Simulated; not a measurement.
# Gd4In2Ge4, r2SCAN: a self-consistent calculation at fixed positions

Program: an electronic-structure code (development build), plane waves with its own PAW datasets. The cell matches entry 4000650 of the Crystallography Open Database, at 1.043 times its volume per atom.

## Input

Lengths are in Å, energies in eV and positions fractional. Keys for the starting density, mixing and convergence are left out.

```yaml
crystal:
  lattice:
    - [7.443354, 0.0, 0.0]
    - [0.0, 7.443354, 0.0]
    - [0.0, 0.0, 4.289507]
  atoms:
    - { symbol: Gd, position: [0.17858, 0.67858, 0.5] }
    - { symbol: Gd, position: [0.32142, 0.17858, 0.5] }
    - { symbol: Gd, position: [0.82142, 0.32142, 0.5] }
    - { symbol: Gd, position: [0.67858, 0.82142, 0.5] }
    - { symbol: In, position: [0.0, 0.0, 0.0] }
    - { symbol: In, position: [0.5, 0.5, 0.0] }
    - { symbol: Ge, position: [0.37909, 0.87909, 0.0] }
    - { symbol: Ge, position: [0.12091, 0.37909, 0.0] }
    - { symbol: Ge, position: [0.62091, 0.12091, 0.0] }
    - { symbol: Ge, position: [0.87909, 0.62091, 0.0] }
kpoints:
  mp_grid: { grid: [3, 3, 4], shift: [0.5, 0.5, 0.0] }
magnetization:
  spin_polarized: false
scf:
  occupations: { method: fermi_dirac }
  lower_state_search: standard
hamiltonian:
  pseudopotentials: { kind: paw }
  xc: r2scan
basis:
  ecutwfc: 500
```

## Result

- Free energy: -65796.3138 eV per cell, -6579.6314 eV per atom (its zero depends on the PAW datasets)
- Energy extrapolated to zero smearing: -65796.0530 eV per cell
- Valence electrons: 154
- k-points at the start of the run: 9
- Spin: not polarised

Electrons near each atom are the smooth valence density's integral over a sphere (radii in Å: Gd 1.40, In 1.40, Ge 1.40). The spheres may overlap, only waves up to 11 Å⁻¹ are summed, and the values aren't ionic charges.

| Atom | Electrons |
|---|---|
| Gd 1 | 15.85 |
| Gd 2 | 15.85 |
| Gd 3 | 15.85 |
| Gd 4 | 15.85 |
| In 5 | 11.41 |
| In 6 | 11.41 |
| Ge 7 | 13.08 |
| Ge 8 | 13.08 |
| Ge 9 | 13.08 |
| Ge 10 | 13.08 |

Long-wave Fourier components of the smooth valence density, as its integral over the cell times exp(-iG·r), in electrons:

| h k l | d, Å | Re | Im |
|---|---|---|---|
| 1 1 0 | 5.263 | -15.5 | 0.00 |
| 1 -1 0 | 5.263 | -15.5 | 0.00 |
| 0 0 1 | 4.290 | 11.6 | 0.00 |
| 0 2 0 | 3.722 | -10.6 | 0.00 |
| 2 0 0 | 3.722 | -10.6 | 0.00 |
| 1 2 0 | 3.329 | -3.65 | 0.00 |
| 1 -2 0 | 3.329 | 3.65 | 0.00 |
| 2 1 0 | 3.329 | 3.65 | 0.00 |
| 2 -1 0 | 3.329 | -3.65 | 0.00 |
| 1 1 1 | 3.325 | 3.46 | 0.00 |
| 1 1 -1 | 3.325 | 3.46 | 0.00 |
| 1 -1 1 | 3.325 | 3.46 | 0.00 |
| 1 -1 -1 | 3.325 | 3.46 | 0.00 |
| 0 2 1 | 2.811 | 40.8 | 0.00 |

This state isn't known to be the ground state.
